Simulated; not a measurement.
# Co2O2, PBE +U: a self-consistent calculation at fixed positions

Program: an electronic-structure code (development build), plane waves with its own PAW datasets. The cell is a known structure type with other elements put in, at an estimated volume. It was generated, and needn't be a real material.

## Input

Lengths are in Å, energies in eV and positions fractional. Keys for the starting density, mixing and convergence are left out.

```yaml
crystal:
  lattice:
    - [4.37477846, 2.18738923, 2.18738923]
    - [2.18738923, 4.37477846, 2.18738923]
    - [2.18738923, 2.18738923, 4.37477846]
  atoms:
    - { symbol: Co, position: [0.0, 0.0, 0.0], spin: 3.0 }
    - { symbol: Co, position: [0.5, 0.5, 0.5], spin: -3.0 }
    - { symbol: O, position: [0.25, 0.25, 0.25] }
    - { symbol: O, position: [0.75, 0.75, 0.75] }
kpoints:
  mp_grid: { grid: [7, 7, 7], shift: [0.0, 0.0, 0.0] }
magnetization:
  spin_polarized: true
scf:
  occupations: { method: fermi_dirac, width: 0.0208 }
hamiltonian:
  pseudopotentials: { kind: paw }
  xc: pbe
  hubbard:
    projectors: all-electron-ortho-atomic
    sites: [{ species: Co, l: d, u_eff: 3.17 }]
basis:
  ecutwfc: 420
```

## Result

- Free energy: -11383.0072 eV per cell, -2845.7518 eV per atom (its zero depends on the PAW datasets)
- Energy extrapolated to zero smearing: -11383.0072 eV per cell
- Valence electrons: 46
- k-points at the start of the run: 44
- Spin: collinear
- Total spin moment of the cell: about 0.0 μB

Electrons near each atom are the smooth valence density's integral over a sphere (radii in Å: Co 1.39, O 0.95). The spheres may overlap, only waves up to 11 Å⁻¹ are summed, and the values aren't ionic charges. The spin moments are the program's own, from other spheres that don't overlap.

| Atom | Electrons | Spin moment, μB |
|---|---|---|
| Co 1 | 16.19 | 2.56 |
| Co 2 | 16.19 | -2.56 |
| O 3 | 5.73 | 0.00 |
| O 4 | 5.73 | 0.00 |

Long-wave Fourier components of the smooth valence density, as its integral over the cell times exp(-iG·r), in electrons:

| h k l | d, Å | Re | Im |
|---|---|---|---|
| 0 1 1 | 2.526 | 14.8 | 0.00 |
| 2 2 2 | 2.526 | 14.9 | 0.00 |
| 1 0 1 | 2.526 | 14.8 | 0.00 |
| 1 1 0 | 2.526 | 14.8 | 0.00 |
| 1 2 1 | 2.187 | 27.3 | 0.00 |
| 2 1 1 | 2.187 | 27.3 | 0.00 |
| 1 1 2 | 2.187 | 27.3 | 0.00 |
| 3 2 3 | 1.547 | 18.8 | 0.00 |
| 3 3 2 | 1.547 | 18.8 | 0.00 |
| 0 1 -1 | 1.547 | 18.5 | 0.00 |
| 1 0 -1 | 1.547 | 18.5 | 0.00 |
| 1 -1 0 | 1.547 | 18.5 | 0.00 |
| 2 3 3 | 1.547 | 18.8 | 0.00 |
| 3 1 2 | 1.319 | 9.48 | 0.00 |

This state isn't known to be the ground state.
